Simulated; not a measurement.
# NbO2Rh, r2SCAN with spin-orbit coupling: a self-consistent calculation at fixed positions

Program: an electronic-structure code (development build), plane waves with its own PAW datasets. The cell is a known structure type with other elements put in, at an estimated volume. It was generated, and needn't be a real material.

## Input

Lengths are in Å, energies in eV and positions fractional. Keys for the starting density, mixing and convergence are left out.

```yaml
crystal:
  lattice:
    - [3.001776, 0.0, 0.0]
    - [-1.500888, 2.599617, 0.0]
    - [0.0, -1.733074, 5.016525]
  atoms:
    - { symbol: Nb, position: [0.0, 0.0, 0.0], spin: 1, spin_axis: [0.47597, 0.86529, -0.15722] }
    - { symbol: O, position: [0.234, 0.468, 0.702] }
    - { symbol: O, position: [0.766, 0.532, 0.298] }
    - { symbol: Rh, position: [0.5, 0.0, 0.5], spin: 1, spin_axis: [0.47597, 0.86529, -0.15722] }
kpoints:
  mp_grid: { grid: [7, 7, 4], shift: [0.0, 0.0, 0.0] }
magnetization:
  noncollinear: true
  spin_orbit: true
scf:
  occupations: { method: fermi_dirac, width: 0.0258 }
hamiltonian:
  pseudopotentials: { kind: paw_fr }
  xc: r2scan
basis:
  ecutwfc: 500
```

## Result

- Free energy: -12100.1700 eV per cell, -3025.0425 eV per atom (its zero depends on the PAW datasets)
- Energy extrapolated to zero smearing: -12100.1662 eV per cell
- Valence electrons: 42
- k-points at the start of the run: 99
- Spin: spinor wavefunctions
- Total spin moment of the cell: about (0.5, 0.9, -0.2) μB

Electrons near each atom are the smooth valence density's integral over a sphere (radii in Å: Nb 1.40, O 0.95, Rh 1.40). The spheres may overlap, only waves up to 11 Å⁻¹ are summed, and the values aren't ionic charges. The spin moments are the program's own, under a smooth weight round each atom that overlaps its neighbours', so an atom can show some of a neighbour's spin and they needn't add up to the total.

| Atom | Electrons | Spin moment (x, y, z), μB |
|---|---|---|
| Nb 1 | 11.53 | 0.09, 0.16, -0.03 |
| O 2 | 5.89 | 0.08, 0.15, -0.03 |
| O 3 | 5.89 | 0.08, 0.15, -0.03 |
| Rh 4 | 17.19 | 0.31, 0.57, -0.10 |

Long-wave Fourier components of the smooth valence density, as its integral over the cell times exp(-iG·r), in electrons:

| h k l | d, Å | Re | Im |
|---|---|---|---|
| 0 0 1 | 5.016 | -7.29 | 0.00 |
| 0 1 -1 | 2.562 | -2.98 | 0.00 |
| 1 0 0 | 2.562 | -2.98 | 0.00 |
| 1 -1 0 | 2.562 | -2.98 | 0.00 |
| 0 0 2 | 2.508 | 8.23 | 0.00 |
| 0 1 0 | 2.457 | 6.67 | 0.00 |
| 1 0 -1 | 2.457 | 6.67 | 0.00 |
| 1 -1 1 | 2.457 | 6.67 | 0.00 |
| 1 0 1 | 2.139 | 17.7 | 0.00 |
| 1 -1 -1 | 2.139 | 17.7 | 0.00 |
| 0 1 -2 | 2.139 | 17.7 | 0.00 |
| 0 1 1 | 1.967 | -0.09 | 0.00 |
| 1 0 -2 | 1.967 | -0.09 | 0.00 |
| 1 -1 2 | 1.967 | -0.09 | 0.00 |

This state isn't known to be the ground state.
